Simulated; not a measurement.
# KF, r2SCAN: a self-consistent calculation at fixed positions

Program: an electronic-structure code (development build), plane waves with its own PAW datasets. The system is an isolated atom, molecule or cluster in a periodic box.

## Input

Lengths are in Å, energies in eV and positions fractional. Keys for the starting density, mixing and convergence are left out.

```yaml
crystal:
  lattice:
    - [11.231403, 0.0, 0.0]
    - [0.0, 9.720703, 0.0]
    - [0.0, 0.0, 10.940271]
  atoms:
    - { symbol: K, position: [0.652767, 0.179082, 0.774438] }
    - { symbol: F, position: [0.394212, 0.323109, 0.832574] }
kpoints:
  mp_grid: { grid: [1, 1, 1], shift: [0.0, 0.0, 0.0] }
magnetization:
  spin_polarized: false
scf:
  occupations: { method: gaussian, width: 0.0277 }
  lower_state_search: "off"
hamiltonian:
  pseudopotentials: { kind: paw }
  xc: r2scan
basis:
  ecutwfc: 500
```

## Result

- Free energy: -2351.4297 eV per cell, -1175.7148 eV per atom (its zero depends on the PAW datasets)
- Energy extrapolated to zero smearing: -2351.4297 eV per cell
- Valence electrons: 16
- k-points at the start of the run: 1
- Spin: not polarised

Electrons near each atom are the smooth valence density's integral over a sphere (radii in Å: K 1.40, F 0.96). The spheres may overlap, only waves up to 11 Å⁻¹ are summed, and the values aren't ionic charges.

| Atom | Electrons |
|---|---|
| K 1 | 7.75 |
| F 2 | 6.63 |

Long-wave Fourier components of the smooth valence density, as its integral over the cell times exp(-iG·r), in electrons:

| h k l | d, Å | Re | Im |
|---|---|---|---|
| 1 0 0 | 11.231 | -10.6 | 1.67 |
| 0 0 1 | 10.940 | 4.99 | 14.4 |
| 0 1 0 | 9.721 | -0.04 | -13.8 |
| 1 0 1 | 7.837 | -5.70 | -10.7 |
| 1 0 -1 | 7.837 | -1.47 | 8.07 |
| 1 1 0 | 7.350 | 2.18 | 13.8 |
| 1 -1 0 | 7.350 | -0.68 | -4.48 |
| 0 1 1 | 7.267 | 11.3 | -3.97 |
| 0 1 -1 | 7.267 | -13.5 | -4.65 |
| 1 1 1 | 6.101 | -12.5 | 6.69 |
| 1 1 -1 | 6.101 | 12.1 | 2.20 |
| 1 -1 1 | 6.101 | 6.02 | -3.13 |
| 1 -1 -1 | 6.101 | -1.79 | -0.36 |
| 2 0 0 | 5.616 | -0.66 | 0.25 |

This state isn't known to be the ground state.
